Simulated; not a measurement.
# O2NaFe, a composed functional: a self-consistent calculation at fixed positions

Program: an electronic-structure code (development build), plane waves with its own PAW datasets. The cell is a known structure type with other elements put in, at an estimated volume. It was generated, and needn't be a real material.

## Input

Lengths are in Å, energies in eV and positions fractional. Keys for the starting density, mixing and convergence are left out.

```yaml
crystal:
  lattice:
    - [2.762421, 0.0, 0.0]
    - [1.380849, 5.273651, 0.0]
    - [1.379723, -0.033746, 3.193522]
  atoms:
    - { symbol: O, position: [0.425, 0.23, 0.92] }
    - { symbol: O, position: [0.575, 0.77, 0.08] }
    - { symbol: Na, position: [0.0, 0.5, 0.5] }
    - { symbol: Fe, position: [0.0, 0.0, 0.0], spin: 4.0 }
kpoints:
  mp_grid: { grid: [7, 4, 6], shift: [0, 0, 0] }
magnetization:
  spin_polarized: true
scf:
  occupations: { method: fermi_dirac }
hamiltonian:
  pseudopotentials: { kind: paw }
  xc:
    exchange: pbe
    correlation: pbe
    exx: { coeff: 0.438, omega: 0.133 }
basis:
  ecutwfc: 420
```

## Result

- Free energy: -7100.8564 eV per cell, -1775.2141 eV per atom (its zero depends on the PAW datasets)
- Energy extrapolated to zero smearing: -7100.8564 eV per cell
- Valence electrons: 37
- k-points at the start of the run: 86
- Spin: collinear
- Total spin moment of the cell: about 3.0 μB

Electrons near each atom are the smooth valence density's integral over a sphere (radii in Å: O 0.95, Na 1.40, Fe 1.40). The spheres may overlap, only waves up to 11 Å⁻¹ are summed, and the values aren't ionic charges. The spin moments are the program's own, from other spheres that don't overlap.

| Atom | Electrons | Spin moment, μB |
|---|---|---|
| O 1 | 5.79 | 0.01 |
| O 2 | 5.79 | 0.01 |
| Na 3 | 8.46 | 0.00 |
| Fe 4 | 16.52 | 2.67 |

Long-wave Fourier components of the smooth valence density, as the integral over the cell of the density times exp(-iG·r), in electrons:

| h k l | d, Å | Re | Im |
|---|---|---|---|
| 0 1 0 | 5.273 | 7.36 | 0.00 |
| 0 0 1 | 3.193 | 13.0 | 0.00 |
| 0 1 -1 | 2.744 | 13.8 | 0.00 |
| 0 1 1 | 2.719 | 21.9 | 0.00 |
| 0 2 0 | 2.637 | 8.70 | 0.00 |
| 1 1 0 | 2.468 | -0.58 | 0.00 |
| 1 0 1 | 2.467 | -0.58 | 0.00 |
| 1 0 0 | 2.463 | 9.09 | 0.00 |
| 1 1 1 | 2.462 | 9.09 | 0.00 |
| 1 2 0 | 2.061 | 19.0 | 0.00 |
| 1 -1 1 | 2.060 | 18.9 | 0.00 |
| 1 -1 0 | 2.053 | 5.29 | 0.00 |
| 1 2 1 | 2.052 | 5.29 | 0.00 |
| 0 2 -1 | 2.044 | -2.89 | 0.00 |

This state isn't known to be the ground state. A hybrid can settle in a wrong state on a partly filled d or f shell, so these values are doubtful.
